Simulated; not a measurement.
# V6Rh2, PBE: a self-consistent calculation at fixed positions

Program: an electronic-structure code (development build), plane waves with its own PAW datasets. The cell is a known structure type with other elements put in, at an estimated volume. It was generated, and needn't be a real material.

## Input

Lengths are in Å, energies in eV and positions fractional. Keys for the starting density, mixing and convergence are left out.

```yaml
crystal:
  lattice:
    - [4.763493, 0.0, 0.0]
    - [0.0, 4.763493, 0.0]
    - [0.0, 0.0, 4.763493]
  atoms:
    - { symbol: V, position: [0.25, 0.0, 0.5] }
    - { symbol: V, position: [0.5, 0.75, 0.0] }
    - { symbol: V, position: [0.75, 0.0, 0.5] }
    - { symbol: V, position: [0.5, 0.25, 0.0] }
    - { symbol: V, position: [0.0, 0.5, 0.75] }
    - { symbol: V, position: [0.0, 0.5, 0.25] }
    - { symbol: Rh, position: [0.0, 0.0, 0.0] }
    - { symbol: Rh, position: [0.5, 0.5, 0.5] }
kpoints:
  mp_grid: { grid: [4, 4, 4], shift: [0.5, 0.5, 0.5] }
magnetization:
  spin_polarized: false
scf:
  occupations: { method: fermi_dirac }
  lower_state_search: "off"
hamiltonian:
  pseudopotentials: { kind: paw }
  xc: pbe
basis:
  ecutwfc: 420
```

## Result

- Free energy: -30282.9011 eV per cell, -3785.3626 eV per atom (its zero depends on the PAW datasets)
- Energy extrapolated to zero smearing: -30282.7762 eV per cell
- Valence electrons: 112
- k-points at the start of the run: 4
- Spin: not polarised

Electrons near each atom are the smooth valence density's integral over a sphere (radii in Å: V 1.40, Rh 1.40). The spheres may overlap, only waves up to 11 Å⁻¹ are summed, and the values aren't ionic charges.

| Atom | Electrons |
|---|---|
| V 1 | 12.52 |
| V 2 | 12.52 |
| V 3 | 12.52 |
| V 4 | 12.52 |
| V 5 | 12.52 |
| V 6 | 12.52 |
| Rh 7 | 16.59 |
| Rh 8 | 16.59 |

Long-wave Fourier components of the smooth valence density, as its integral over the cell times exp(-iG·r), in electrons:

| h k l | d, Å | Re | Im |
|---|---|---|---|
| 0 1 1 | 3.368 | 5.25 | 0.00 |
| 0 1 -1 | 3.368 | 5.25 | 0.00 |
| 1 0 1 | 3.368 | 5.25 | 0.00 |
| 1 0 -1 | 3.368 | 5.25 | 0.00 |
| 1 1 0 | 3.368 | 5.25 | 0.00 |
| 1 -1 0 | 3.368 | 5.25 | 0.00 |
| 0 0 2 | 2.382 | 30.8 | 0.00 |
| 0 2 0 | 2.382 | 30.8 | 0.00 |
| 2 0 0 | 2.382 | 30.8 | 0.00 |
| 0 1 2 | 2.130 | 24.3 | 0.00 |
| 0 1 -2 | 2.130 | 24.3 | 0.00 |
| 0 2 1 | 2.130 | -24.3 | 0.00 |
| 0 2 -1 | 2.130 | -24.3 | 0.00 |
| 1 0 2 | 2.130 | -24.3 | 0.00 |

This state isn't known to be the ground state.
